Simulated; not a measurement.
# O6W2, PBE with spin-orbit coupling: a self-consistent calculation at fixed positions

Program: an electronic-structure code (development build), plane waves with its own PAW datasets. The cell is strained, with displaced atoms. It was generated, and needn't be a real material.

## Input

Lengths are in Å, energies in eV and positions fractional. Keys for the starting density, mixing and convergence are left out.

```yaml
crystal:
  lattice:
    - [5.63962816, -0.0118226, 0.00109021]
    - [-0.0118226, 5.61975823, 0.00746911]
    - [0.00073458, 0.00503271, 3.80308977]
  atoms:
    - { symbol: O, position: [0.24692595, 0.25075259, 0.47185935] }
    - { symbol: O, position: [0.75215699, 0.74729017, 0.51872618] }
    - { symbol: W, position: [0.24788682, 0.25062553, 0.92693266], spin: 1, spin_axis: [0.00019, 0.00132, 1.0] }
    - { symbol: W, position: [0.74847591, 0.74757194, 0.06380548], spin: 1, spin_axis: [0.00019, 0.00132, 1.0] }
    - { symbol: O, position: [0.99852701, 0.00125447, 0.99727212] }
    - { symbol: O, position: [0.50435529, 8.211e-05, 0.00120383] }
    - { symbol: O, position: [0.49701715, 0.50338253, 0.99932335] }
    - { symbol: O, position: [0.9916034, 0.49676753, 0.99873754] }
kpoints:
  mp_grid: { grid: [3, 3, 5], shift: [0.0, 0.0, 0.5] }
magnetization:
  noncollinear: true
  spin_orbit: true
scf:
  occupations: { method: cold, width: 0.1644 }
hamiltonian:
  pseudopotentials: { kind: paw_fr }
  xc: pbe
total_charge: -2
basis:
  ecutwfc: 420
```

## Result

- Free energy: -24210.3058 eV per cell, -3026.2882 eV per atom (its zero depends on the PAW datasets)
- Energy extrapolated to zero smearing: -24210.3062 eV per cell
- Valence electrons: 66
- k-points at the start of the run: 45
- Spin: spinor wavefunctions, with every site's spin moment under 0.01 μB

Electrons near each atom are the smooth valence density's integral over a sphere (radii in Å: O 0.95, W 1.40). The spheres may overlap, only waves up to 11 Å⁻¹ are summed, and the values aren't ionic charges.

| Atom | Electrons |
|---|---|
| O 1 | 5.93 |
| O 2 | 5.94 |
| W 3 | 13.47 |
| W 4 | 13.57 |
| O 5 | 5.76 |
| O 6 | 5.75 |
| O 7 | 5.77 |
| O 8 | 5.76 |

Long-wave Fourier components of the smooth valence density, as its integral over the cell times exp(-iG·r), in electrons:

| h k l | d, Å | Re | Im |
|---|---|---|---|
| 1 0 0 | 5.640 | 0.22 | 0.40 |
| 0 1 0 | 5.620 | -0.32 | -0.05 |
| 1 -1 0 | 3.989 | 28.7 | 0.34 |
| 1 1 0 | 3.972 | -28.6 | -0.65 |
| 0 0 1 | 3.803 | 26.7 | 0.29 |
| 1 0 1 | 3.154 | 4.87 | 0.66 |
| 0 1 1 | 3.154 | 4.97 | 0.12 |
| 1 0 -1 | 3.152 | -5.13 | 0.26 |
| 0 1 -1 | 3.146 | -5.02 | 0.09 |
| 2 0 0 | 2.820 | -4.72 | 0.10 |
| 0 2 0 | 2.810 | -4.66 | -0.34 |
| 1 -1 -1 | 2.755 | 3.40 | 0.12 |
| 1 -1 1 | 2.750 | 3.33 | 0.50 |
| 1 1 1 | 2.750 | -3.38 | -0.33 |

This state isn't known to be the ground state.
